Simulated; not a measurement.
# Ag4Te6Ge2, r2SCAN: a self-consistent calculation at fixed positions

Program: an electronic-structure code (development build), plane waves with its own PAW datasets. The cell is a known structure type with other elements put in, at an estimated volume. It was generated, and needn't be a real material.

## Input

Lengths are in Å, energies in eV and positions fractional. Keys for the starting density, mixing and convergence are left out.

```yaml
crystal:
  lattice:
    - [6.42045, 3.854666, 0.0]
    - [6.42045, -3.854666, 0.0]
    - [0.0, 0.0, -6.908885]
  atoms:
    - { symbol: Ag, position: [0.998, 0.306, 0.027] }
    - { symbol: Ag, position: [0.002, 0.694, 0.527] }
    - { symbol: Ag, position: [0.694, 0.002, 0.027] }
    - { symbol: Ag, position: [0.306, 0.998, 0.527] }
    - { symbol: Te, position: [0.319, 0.681, 0.689] }
    - { symbol: Te, position: [0.681, 0.319, 0.189] }
    - { symbol: Te, position: [0.948, 0.336, 0.596] }
    - { symbol: Te, position: [0.052, 0.664, 0.096] }
    - { symbol: Te, position: [0.664, 0.052, 0.596] }
    - { symbol: Te, position: [0.336, 0.948, 0.096] }
    - { symbol: Ge, position: [0.405, 0.595, 0.048] }
    - { symbol: Ge, position: [0.595, 0.405, 0.548] }
kpoints:
  mp_grid: { grid: [3, 3, 3], shift: [0.0, 0.0, 0.0] }
magnetization:
  spin_polarized: false
scf:
  occupations: { method: fermi_dirac, width: 0.0188 }
  lower_state_search: "off"
hamiltonian:
  pseudopotentials: { kind: paw }
  xc: r2scan
basis:
  ecutwfc: 500
```

## Result

- Free energy: -80987.8378 eV per cell, -6748.9865 eV per atom (its zero depends on the PAW datasets)
- Energy extrapolated to zero smearing: -80987.8378 eV per cell
- Valence electrons: 200
- k-points at the start of the run: 8
- Spin: not polarised

Electrons near each atom are the smooth valence density's integral over a sphere (radii in Å: Ag 1.40, Te 1.40, Ge 1.40). The spheres may overlap, only waves up to 11 Å⁻¹ are summed, and the values aren't ionic charges.

| Atom | Electrons |
|---|---|
| Ag 1 | 18.06 |
| Ag 2 | 18.06 |
| Ag 3 | 18.06 |
| Ag 4 | 18.06 |
| Te 5 | 14.38 |
| Te 6 | 14.38 |
| Te 7 | 14.22 |
| Te 8 | 14.22 |
| Te 9 | 14.22 |
| Te 10 | 14.22 |
| Ge 11 | 13.36 |
| Ge 12 | 13.36 |

Long-wave Fourier components of the smooth valence density, as its integral over the cell times exp(-iG·r), in electrons:

| h k l | d, Å | Re | Im |
|---|---|---|---|
| 0 1 0 | 6.610 | 2.20 | 0.00 |
| 1 0 0 | 6.610 | 2.20 | 0.00 |
| 1 1 0 | 6.420 | 18.1 | 0.00 |
| 0 1 1 | 4.776 | -5.41 | -1.32 |
| 0 1 -1 | 4.776 | 5.41 | -1.32 |
| 1 0 1 | 4.776 | 5.41 | 1.32 |
| 1 0 -1 | 4.776 | -5.41 | 1.32 |
| 1 -1 0 | 3.855 | -62.2 | 0.00 |
| 1 2 0 | 3.742 | -72.1 | 0.00 |
| 2 1 0 | 3.742 | -72.1 | 0.00 |
| 0 0 2 | 3.454 | 69.0 | -83.9 |
| 1 -1 1 | 3.366 | -15.5 | 40.6 |
| 1 -1 -1 | 3.366 | 15.5 | 40.6 |
| 0 2 0 | 3.305 | 7.55 | 0.00 |

This state isn't known to be the ground state.
